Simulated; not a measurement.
# O4PbBa2, r2SCAN: a self-consistent calculation at fixed positions

Program: an electronic-structure code (development build), plane waves with its own PAW datasets. The cell is a slab in vacuum. It was generated, and needn't be a real material.

## Input

Lengths are in Å, energies in eV and positions fractional. Keys for the starting density, mixing and convergence are left out.

```yaml
crystal:
  lattice:
    - [4.281171, 0.0, 0.0]
    - [-0.13345, -4.287156, 0.0]
    - [0.0, 0.0, 14.732957]
  atoms:
    - { symbol: O, position: [0.520075, 0.84196, 0.378861] }
    - { symbol: O, position: [0.011832, 0.342341, 0.385137] }
    - { symbol: Pb, position: [0.521012, 0.357766, 0.390406] }
    - { symbol: Ba, position: [0.432439, 0.392167, 0.065745] }
    - { symbol: Ba, position: [0.985184, 0.8814, 0.251366] }
    - { symbol: O, position: [0.493466, 0.383932, 0.240049] }
    - { symbol: O, position: [0.947239, 0.913575, 0.077598] }
kpoints:
  mp_grid: { grid: [4, 4, 1], shift: [0.5, 0.5, 0.0] }
magnetization:
  spin_polarized: false
scf:
  occupations: { method: methfessel_paxton, width: 0.2778 }
  lower_state_search: "off"
hamiltonian:
  pseudopotentials: { kind: paw }
  xc: r2scan
basis:
  ecutwfc: 500
```

## Result

- Free energy: -26126.1372 eV per cell, -3732.3053 eV per atom (its zero depends on the PAW datasets)
- Energy extrapolated to zero smearing: -26126.1431 eV per cell
- Valence electrons: 58
- k-points at the start of the run: 8
- Spin: not polarised

Electrons near each atom are the smooth valence density's integral over a sphere (radii in Å: O 0.95, Pb 1.40, Ba 1.40). The spheres may overlap, only waves up to 11 Å⁻¹ are summed, and the values aren't ionic charges.

| Atom | Electrons |
|---|---|
| O 1 | 5.63 |
| O 2 | 5.63 |
| Pb 3 | 12.10 |
| Ba 4 | 7.32 |
| Ba 5 | 7.38 |
| O 6 | 5.59 |
| O 7 | 5.52 |

Long-wave Fourier components of the smooth valence density, as its integral over the cell times exp(-iG·r), in electrons:

| h k l | d, Å | Re | Im |
|---|---|---|---|
| 0 0 1 | 14.733 | -5.06 | -38.8 |
| 0 0 2 | 7.367 | -1.72 | 12.1 |
| 0 0 3 | 4.911 | 13.6 | -18.0 |
| 0 1 0 | 4.287 | -5.47 | -7.89 |
| 1 0 0 | 4.279 | -9.07 | 1.39 |
| 0 1 1 | 4.116 | 0.23 | 8.18 |
| 0 1 -1 | 4.116 | 9.21 | 1.77 |
| 1 0 1 | 4.109 | 8.02 | 4.05 |
| 1 0 -1 | 4.109 | 5.58 | -7.18 |
| 0 1 2 | 3.705 | 5.33 | -7.75 |
| 0 1 -2 | 3.705 | -7.12 | 3.88 |
| 1 0 2 | 3.700 | -2.43 | -9.08 |
| 1 0 -2 | 3.700 | 0.49 | 8.33 |
| 0 0 4 | 3.683 | -10.6 | -3.30 |

This state isn't known to be the ground state.
